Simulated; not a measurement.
# K2LiFeF6, a composed functional: a self-consistent calculation at fixed positions

Program: an electronic-structure code (development build), plane waves with its own PAW datasets. The cell is a known structure type with other elements put in, then strained and with its atoms displaced. It was generated, and needn't be a real material.

## Input

Lengths are in Å, energies in eV and positions fractional. Keys for the starting density, mixing and convergence are left out.

```yaml
crystal:
  lattice:
    - [-0.072313, 4.011048, 3.969968]
    - [3.911141, 0.024073, 3.873582]
    - [3.975526, 3.979046, -0.040311]
  atoms:
    - { symbol: K, position: [0.253963, 0.253051, 0.2457] }
    - { symbol: K, position: [0.75136, 0.751525, 0.754467] }
    - { symbol: Li, position: [0.503041, 0.505684, 0.5088] }
    - { symbol: Fe, position: [0.991655, 0.998578, 0.002621] }
    - { symbol: F, position: [0.771639, 0.228702, 0.232826] }
    - { symbol: F, position: [0.235797, 0.763517, 0.229968] }
    - { symbol: F, position: [0.232054, 0.770299, 0.781366] }
    - { symbol: F, position: [0.766226, 0.230204, 0.775391] }
    - { symbol: F, position: [0.223741, 0.233478, 0.771063] }
    - { symbol: F, position: [0.769279, 0.764209, 0.227774] }
kpoints:
  mp_grid: { grid: [4, 4, 4], shift: [0.5, 0.5, 0.5] }
magnetization:
  spin_polarized: false
scf:
  occupations: { method: cold, width: 0.0846 }
  lower_state_search: "off"
hamiltonian:
  pseudopotentials: { kind: paw }
  xc: { exchange: b88, correlation: pbe }
basis:
  ecutwfc: 420
```

## Result

- Free energy: -12644.1898 eV per cell, -1264.4190 eV per atom (its zero depends on the PAW datasets)
- Energy extrapolated to zero smearing: -12644.1914 eV per cell
- Valence electrons: 79
- k-points at the start of the run: 32
- Spin: not polarised

Electrons near each atom are the smooth valence density's integral over a sphere (radii in Å: K 1.40, Li 1.40, Fe 1.40, F 0.96). The spheres may overlap, only waves up to 11 Å⁻¹ are summed, and the values aren't ionic charges.

| Atom | Electrons |
|---|---|
| K 1 | 7.86 |
| K 2 | 7.86 |
| Li 3 | 2.86 |
| Fe 4 | 17.68 |
| F 5 | 6.75 |
| F 6 | 6.74 |
| F 7 | 6.77 |
| F 8 | 6.76 |
| F 9 | 6.75 |
| F 10 | 6.76 |

Long-wave Fourier components of the smooth valence density, as its integral over the cell times exp(-iG·r), in electrons:

| h k l | d, Å | Re | Im |
|---|---|---|---|
| 1 0 0 | 4.659 | 15.8 | 0.74 |
| 0 0 1 | 4.609 | 17.1 | -0.23 |
| 1 1 1 | 4.547 | 16.0 | 0.73 |
| 0 1 0 | 4.510 | 15.3 | 0.23 |
| 1 0 1 | 3.983 | 15.0 | 0.42 |
| 0 1 1 | 3.978 | 15.2 | 0.56 |
| 1 1 0 | 3.940 | 15.0 | 0.77 |
| 1 0 -1 | 2.849 | 12.4 | 0.24 |
| 2 1 1 | 2.821 | 12.0 | -0.78 |
| 1 -1 0 | 2.817 | 12.1 | 1.06 |
| 1 1 2 | 2.812 | 12.4 | 1.30 |
| 0 1 -1 | 2.781 | 12.0 | 0.27 |
| 1 2 1 | 2.752 | 11.9 | 0.15 |
| 1 -1 -1 | 2.424 | 6.96 | 0.39 |

This state isn't known to be the ground state.
